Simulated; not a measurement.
# Fe4Sb4S4, r2SCAN: a self-consistent calculation at fixed positions

Program: an electronic-structure code (development build), plane waves with its own PAW datasets. The cell is a slab in vacuum. It was generated, and needn't be a real material.

## Input

Lengths are in Å, energies in eV and positions fractional. Keys for the starting density, mixing and convergence are left out.

```yaml
crystal:
  lattice:
    - [6.029221, 0.0, 0.0]
    - [2.343862, -5.685431, 0.0]
    - [0.0, 0.0, 15.697351]
  atoms:
    - { symbol: Fe, position: [0.67795, 0.29913, 0.096253] }
    - { symbol: Fe, position: [0.29047, 0.15362, 0.293612] }
    - { symbol: Fe, position: [0.300091, 0.687715, 0.09034] }
    - { symbol: Fe, position: [0.700743, 0.755875, 0.278528] }
    - { symbol: Sb, position: [0.137994, 0.114654, 0.145784] }
    - { symbol: Sb, position: [0.851817, 0.320746, 0.331327] }
    - { symbol: Sb, position: [0.838496, 0.871765, 0.046711] }
    - { symbol: Sb, position: [0.156387, 0.614946, 0.233917] }
    - { symbol: S, position: [0.639383, 0.648544, 0.143591] }
    - { symbol: S, position: [0.349487, 0.787793, 0.335232] }
    - { symbol: S, position: [0.361827, 0.33046, 0.041149] }
    - { symbol: S, position: [0.642861, 0.147654, 0.234429] }
kpoints:
  mp_grid: { grid: [3, 3, 1], shift: [0.5, 0.0, 0.0] }
magnetization:
  spin_polarized: false
scf:
  occupations: { method: fermi_dirac }
  lower_state_search: "off"
hamiltonian:
  pseudopotentials: { kind: paw }
  xc: r2scan
basis:
  ecutwfc: 500
```

## Result

- Free energy: -47560.2870 eV per cell, -3963.3572 eV per atom (its zero depends on the PAW datasets)
- Energy extrapolated to zero smearing: -47560.2082 eV per cell
- Valence electrons: 148
- k-points at the start of the run: 5
- Spin: not polarised

Electrons near each atom are the smooth valence density's integral over a sphere (radii in Å: Fe 1.40, Sb 1.40, S 1.32). The spheres may overlap, only waves up to 11 Å⁻¹ are summed, and the values aren't ionic charges.

| Atom | Electrons |
|---|---|
| Fe 1 | 16.26 |
| Fe 2 | 15.91 |
| Fe 3 | 16.16 |
| Fe 4 | 15.88 |
| Sb 5 | 13.13 |
| Sb 6 | 13.15 |
| Sb 7 | 13.07 |
| Sb 8 | 13.17 |
| S 9 | 5.60 |
| S 10 | 5.46 |
| S 11 | 5.52 |
| S 12 | 5.44 |

Long-wave Fourier components of the smooth valence density, as the integral over the cell of the density times exp(-iG·r), in electrons:

| h k l | d, Å | Re | Im |
|---|---|---|---|
| 0 0 1 | 15.697 | 43.3 | -108 |
| 0 0 2 | 7.849 | -32.3 | -30.7 |
| 0 1 0 | 5.685 | 0.97 | 0.33 |
| 1 0 0 | 5.574 | -1.27 | -0.48 |
| 0 1 1 | 5.346 | -0.36 | 6.26 |
| 0 1 -1 | 5.346 | 2.28 | 5.95 |
| 1 0 1 | 5.253 | -6.24 | 0.24 |
| 1 0 -1 | 5.253 | 1.24 | -0.51 |
| 0 0 3 | 5.232 | 19.6 | -8.81 |
| 1 1 0 | 5.059 | 6.72 | -3.86 |
| 1 1 1 | 4.815 | 8.60 | 20.8 |
| 1 1 -1 | 4.815 | 30.9 | 15.5 |
| 0 1 2 | 4.604 | 5.99 | 2.98 |
| 0 1 -2 | 4.604 | -4.61 | 0.53 |

This state isn't known to be the ground state. Spin polarisation was switched off, and a magnetic state may lie much lower.
